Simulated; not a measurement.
# BaNd2NiO5, r2SCAN: a self-consistent calculation at fixed positions

Program: an electronic-structure code (development build), plane waves with its own PAW datasets. The cell is strained, with displaced atoms. It was generated, and needn't be a real material.

## Input

Lengths are in Å, energies in eV and positions fractional. Keys for the starting density, mixing and convergence are left out.

```yaml
crystal:
  lattice:
    - [0.014428, 5.849903, -0.076904]
    - [3.930599, 0.009313, -0.064546]
    - [2.070697, 3.005118, -6.023141]
  atoms:
    - { symbol: Ba, position: [0.03821, 0.974008, 0.012989] }
    - { symbol: Nd, position: [0.659567, 0.162877, 0.607491] }
    - { symbol: Nd, position: [0.252148, 0.769244, 0.398915] }
    - { symbol: Ni, position: [0.489316, 0.490049, 0.002782] }
    - { symbol: O, position: [0.096993, 0.369865, 0.258218] }
    - { symbol: O, position: [0.613524, 0.372607, 0.319963] }
    - { symbol: O, position: [0.875694, 0.660949, 0.690664] }
    - { symbol: O, position: [0.40385, 0.640131, 0.701101] }
    - { symbol: O, position: [0.475436, 0.057809, 0.985241] }
kpoints:
  mp_grid: { grid: [4, 5, 3], shift: [0.5, 0.5, 0.5] }
magnetization:
  spin_polarized: false
scf:
  occupations: { method: fermi_dirac }
  lower_state_search: standard
hamiltonian:
  pseudopotentials: { kind: paw }
  xc: r2scan
basis:
  ecutwfc: 500
```

## Result

- Free energy: -29348.1035 eV per cell, -3260.9004 eV per atom (its zero depends on the PAW datasets)
- Energy extrapolated to zero smearing: -29347.7531 eV per cell
- Valence electrons: 86
- k-points at the start of the run: 30
- Spin: not polarised

Electrons near each atom are the smooth valence density's integral over a sphere (radii in Å: Ba 1.40, Nd 1.40, Ni 1.38, O 0.95). The spheres may overlap, only waves up to 11 Å⁻¹ are summed, and the values aren't ionic charges.

| Atom | Electrons |
|---|---|
| Ba 1 | 7.42 |
| Nd 2 | 11.75 |
| Nd 3 | 11.57 |
| Ni 4 | 17.96 |
| O 5 | 5.66 |
| O 6 | 5.65 |
| O 7 | 5.66 |
| O 8 | 5.66 |
| O 9 | 5.81 |

Long-wave Fourier components of the smooth valence density, as its integral over the cell times exp(-iG·r), in electrons:

| h k l | d, Å | Re | Im |
|---|---|---|---|
| 0 0 1 | 5.949 | 5.33 | -0.11 |
| 1 0 1 | 5.303 | -21.4 | -9.56 |
| 1 0 0 | 5.196 | -21.2 | -3.92 |
| 0 1 1 | 3.768 | -11.2 | -0.56 |
| 0 1 0 | 3.695 | -13.1 | 0.11 |
| 1 0 2 | 3.322 | -5.00 | -2.63 |
| 1 1 1 | 3.268 | -1.70 | -4.79 |
| 1 -1 0 | 3.255 | 0.13 | -4.69 |
| 1 0 -1 | 3.244 | -1.96 | 0.91 |
| 0 0 2 | 2.974 | 10.2 | -2.07 |
| 2 0 1 | 2.924 | 13.8 | 6.69 |
| 1 1 2 | 2.916 | 21.9 | 9.21 |
| 1 -1 -1 | 2.871 | 21.7 | -1.40 |
| 1 -1 1 | 2.840 | 21.4 | -0.17 |

This state isn't known to be the ground state.
